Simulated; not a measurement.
# F6TiK3, a composed functional: a self-consistent calculation at fixed positions

Program: an electronic-structure code (development build), plane waves with its own PAW datasets. The cell is a known structure type with other elements put in, then strained and with its atoms displaced. It was generated, and needn't be a real material.

## Input

Lengths are in Å, energies in eV and positions fractional. Keys for the starting density, mixing and convergence are left out.

```yaml
crystal:
  lattice:
    - [0.087851, 4.481182, 4.581578]
    - [4.462689, 0.073158, 4.596271]
    - [4.529047, 4.562233, 0.0068]
  atoms:
    - { symbol: F, position: [0.826215, 0.212998, 0.22379] }
    - { symbol: F, position: [0.209366, 0.767453, 0.25833] }
    - { symbol: F, position: [0.225222, 0.753099, 0.771352] }
    - { symbol: F, position: [0.758586, 0.233876, 0.778688] }
    - { symbol: F, position: [0.209845, 0.233032, 0.782146] }
    - { symbol: F, position: [0.779441, 0.78347, 0.212801] }
    - { symbol: Ti, position: [0.031205, 0.996835, 0.972369] }
    - { symbol: K, position: [0.276083, 0.230705, 0.270378] }
    - { symbol: K, position: [0.732237, 0.739276, 0.760608] }
    - { symbol: K, position: [0.482987, 0.495417, 0.521593] }
kpoints:
  mp_grid: { grid: [4, 4, 4], shift: [0.0, 0.5, 0.0] }
magnetization:
  spin_polarized: false
scf:
  occupations: { method: fermi_dirac }
  lower_state_search: "off"
hamiltonian:
  pseudopotentials: { kind: paw }
  xc: { exchange: r2scan, correlation: pbe }
basis:
  ecutwfc: 500
```

## Result

- Free energy: -12004.3270 eV per cell, -1200.4327 eV per atom (its zero depends on the PAW datasets)
- Energy extrapolated to zero smearing: -12004.2123 eV per cell
- Valence electrons: 81
- k-points at the start of the run: 32
- Spin: not polarised

Electrons near each atom are the smooth valence density's integral over a sphere (radii in Å: F 0.96, Ti 1.40, K 1.40). The spheres may overlap, only waves up to 11 Å⁻¹ are summed, and the values aren't ionic charges.

| Atom | Electrons |
|---|---|
| F 1 | 6.73 |
| F 2 | 6.74 |
| F 3 | 6.77 |
| F 4 | 6.74 |
| F 5 | 6.77 |
| F 6 | 6.73 |
| Ti 7 | 11.08 |
| K 8 | 7.78 |
| K 9 | 7.78 |
| K 10 | 7.99 |

Long-wave Fourier components of the smooth valence density, as its integral over the cell times exp(-iG·r), in electrons:

| h k l | d, Å | Re | Im |
|---|---|---|---|
| 1 1 1 | 5.269 | 7.45 | -0.09 |
| 0 0 1 | 5.259 | 7.62 | 2.49 |
| 0 1 0 | 5.153 | 7.93 | 0.10 |
| 1 0 0 | 5.131 | 9.35 | -2.79 |
| 1 1 0 | 4.585 | 16.1 | -0.81 |
| 1 0 1 | 4.483 | 15.6 | 0.18 |
| 0 1 1 | 4.450 | 15.6 | -2.48 |
| 1 1 2 | 3.214 | 12.0 | 1.22 |
| 0 1 -1 | 3.209 | 12.7 | 2.27 |
| 2 1 1 | 3.203 | 11.7 | -4.87 |
| 1 2 1 | 3.201 | 12.6 | 0.55 |
| 1 0 -1 | 3.186 | 13.3 | 3.45 |
| 1 -1 0 | 3.105 | 13.0 | 0.15 |
| 2 2 1 | 2.763 | -6.53 | -1.49 |

This state isn't known to be the ground state.
